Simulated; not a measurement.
# Co2Sb2S2, r2SCAN +U with spin-orbit coupling: a self-consistent calculation at fixed positions

Program: an electronic-structure code (development build), plane waves with its own PAW datasets. The cell is strained, with displaced atoms. It was generated, and needn't be a real material.

## Input

Lengths are in Å, energies in eV and positions fractional. Keys for the starting density, mixing and convergence are left out.

```yaml
crystal:
  lattice:
    - [5.075593, 0.045881, 0.07121]
    - [0.055098, 5.935883, 0.045584]
    - [0.052725, 0.028104, 3.667761]
  atoms:
    - { symbol: Co, position: [0.300206, 0.984565, 0.03049], spin: 3, spin_axis: [0.01437, 0.00766, 0.99987] }
    - { symbol: Co, position: [0.754556, 0.501103, 0.493855], spin: -3, spin_axis: [0.01437, 0.00766, 0.99987] }
    - { symbol: Sb, position: [0.031263, 0.386619, 0.01093] }
    - { symbol: Sb, position: [0.929309, 0.858033, 0.533466] }
    - { symbol: S, position: [0.450734, 0.63291, 0.974158] }
    - { symbol: S, position: [0.544852, 0.099841, 0.524811] }
kpoints:
  mp_grid: { grid: [4, 3, 5], shift: [0.5, 0.0, 0.5] }
magnetization:
  noncollinear: true
  spin_orbit: true
scf:
  occupations: { method: fermi_dirac }
hamiltonian:
  pseudopotentials: { kind: paw_fr }
  xc: r2scan
  hubbard:
    projectors: all-electron-ortho-atomic
    sites: [{ species: Co, l: d, u_eff: 2.84 }]
basis:
  ecutwfc: 500
```

## Result

- Free energy: -25045.9459 eV per cell, -4174.3243 eV per atom (its zero depends on the PAW datasets)
- Energy extrapolated to zero smearing: -25045.9264 eV per cell
- Valence electrons: 76
- k-points at the start of the run: 60
- Spin: spinor wavefunctions
- Total spin moment of the cell: about (0.0, 0.0, 0.7) μB

Electrons near each atom are the smooth valence density's integral over a sphere (radii in Å: Co 1.39, Sb 1.40, S 1.32). The spheres may overlap, only waves up to 11 Å⁻¹ are summed, and the values aren't ionic charges. The spin moments are the program's own, under a smooth weight round each atom that overlaps its neighbours', so an atom can show some of a neighbour's spin and they needn't add up to the total.

| Atom | Electrons | Spin moment (x, y, z), μB |
|---|---|---|
| Co 1 | 16.79 | 0.02, 0.01, 1.47 |
| Co 2 | 17.03 | -0.01, -0.01, -1.05 |
| Sb 3 | 13.20 | 0.00, 0.00, 0.08 |
| Sb 4 | 13.23 | 0.00, 0.00, 0.01 |
| S 5 | 5.42 | 0.00, 0.00, 0.02 |
| S 6 | 5.46 | 0.00, 0.00, 0.02 |

Eigenvalues of the Hubbard occupation matrices (spin and orbital together):

- Co 1 3d: 0.13 0.18 0.84 0.92 0.93 0.94 0.96 0.97 0.97 0.98
- Co 2 3d: 0.27 0.34 0.81 0.85 0.90 0.93 0.95 0.95 0.96 0.97

Long-wave Fourier components of the smooth valence density, as the integral over the cell of the density times exp(-iG·r), in electrons:

| h k l | d, Å | Re | Im |
|---|---|---|---|
| 0 1 0 | 5.935 | -1.09 | 3.94 |
| 1 0 0 | 5.073 | 9.89 | 3.46 |
| 1 1 0 | 3.891 | -9.44 | -21.8 |
| 1 -1 0 | 3.822 | -4.86 | -21.1 |
| 0 0 1 | 3.666 | -0.12 | -0.66 |
| 0 1 1 | 3.140 | 7.20 | -8.40 |
| 0 1 -1 | 3.099 | 10.7 | -7.92 |
| 1 0 1 | 3.012 | -6.12 | -30.4 |
| 0 2 0 | 2.967 | 24.9 | 14.4 |
| 1 0 -1 | 2.933 | -0.76 | -31.9 |
| 1 1 1 | 2.711 | -12.4 | -12.4 |
| 1 -1 1 | 2.662 | -15.0 | 15.9 |
| 1 -1 -1 | 2.631 | -11.8 | 10.6 |
| 1 1 -1 | 2.627 | -3.07 | -14.8 |

This state isn't known to be the ground state.
